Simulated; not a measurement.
# S5In2Hg2, PBE: a self-consistent calculation at fixed positions

Program: an electronic-structure code (development build), plane waves with its own PAW datasets. The cell is a known structure type with other elements put in, at an estimated volume. It was generated, and needn't be a real material.

## Input

Lengths are in Å, energies in eV and positions fractional. Keys for the starting density, mixing and convergence are left out.

```yaml
crystal:
  lattice:
    - [4.032061, 0.0, 0.0]
    - [-2.016031, 3.49187, 0.0]
    - [-2.016031, 1.163957, 16.152678]
  atoms:
    - { symbol: S, position: [0.607, 0.393, 0.821] }
    - { symbol: S, position: [0.469, 0.531, 0.407] }
    - { symbol: S, position: [0.744, 0.256, 0.232] }
    - { symbol: S, position: [0.005, 0.995, 0.015] }
    - { symbol: S, position: [0.868, 0.132, 0.604] }
    - { symbol: In, position: [0.106, 0.894, 0.318] }
    - { symbol: In, position: [0.921, 0.079, 0.763] }
    - { symbol: Hg, position: [0.691, 0.309, 0.073] }
    - { symbol: Hg, position: [0.521, 0.479, 0.563] }
kpoints:
  mp_grid: { grid: [5, 5, 2], shift: [0.5, 0.5, 0.0] }
magnetization:
  spin_polarized: false
scf:
  occupations: { method: fermi_dirac }
  lower_state_search: "off"
hamiltonian:
  pseudopotentials: { kind: paw }
  xc: pbe
basis:
  ecutwfc: 420
```

## Result

- Free energy: -43335.2652 eV per cell, -4815.0295 eV per atom (its zero depends on the PAW datasets)
- Energy extrapolated to zero smearing: -43335.2437 eV per cell
- Valence electrons: 96
- k-points at the start of the run: 18
- Spin: not polarised

Electrons near each atom are the smooth valence density's integral over a sphere (radii in Å: S 1.32, In 1.40, Hg 1.40). The spheres may overlap, only waves up to 11 Å⁻¹ are summed, and the values aren't ionic charges.

| Atom | Electrons |
|---|---|
| S 1 | 5.29 |
| S 2 | 5.28 |
| S 3 | 5.26 |
| S 4 | 5.28 |
| S 5 | 5.51 |
| In 6 | 11.27 |
| In 7 | 11.47 |
| Hg 8 | 18.63 |
| Hg 9 | 18.78 |

Long-wave Fourier components of the smooth valence density, as its integral over the cell times exp(-iG·r), in electrons:

| h k l | d, Å | Re | Im |
|---|---|---|---|
| 0 0 1 | 16.153 | -5.18 | -0.86 |
| 0 0 2 | 8.076 | 5.24 | -15.3 |
| 0 0 3 | 5.384 | 5.65 | -6.42 |
| 0 0 4 | 4.038 | 3.60 | -44.3 |
| 0 1 0 | 3.483 | -5.22 | -20.6 |
| 1 0 0 | 3.483 | -5.22 | 20.6 |
| 1 -1 -1 | 3.483 | -5.23 | -20.6 |
| 0 1 1 | 3.456 | 13.2 | -13.2 |
| 1 0 -1 | 3.456 | 13.2 | 13.2 |
| 1 -1 0 | 3.456 | 13.2 | -13.2 |
| 1 0 1 | 3.355 | 4.82 | 10.7 |
| 0 1 -1 | 3.355 | 4.82 | -10.7 |
| 1 -1 -2 | 3.355 | 4.81 | -10.7 |
| 0 1 2 | 3.285 | -35.6 | 7.80 |

This state isn't known to be the ground state.
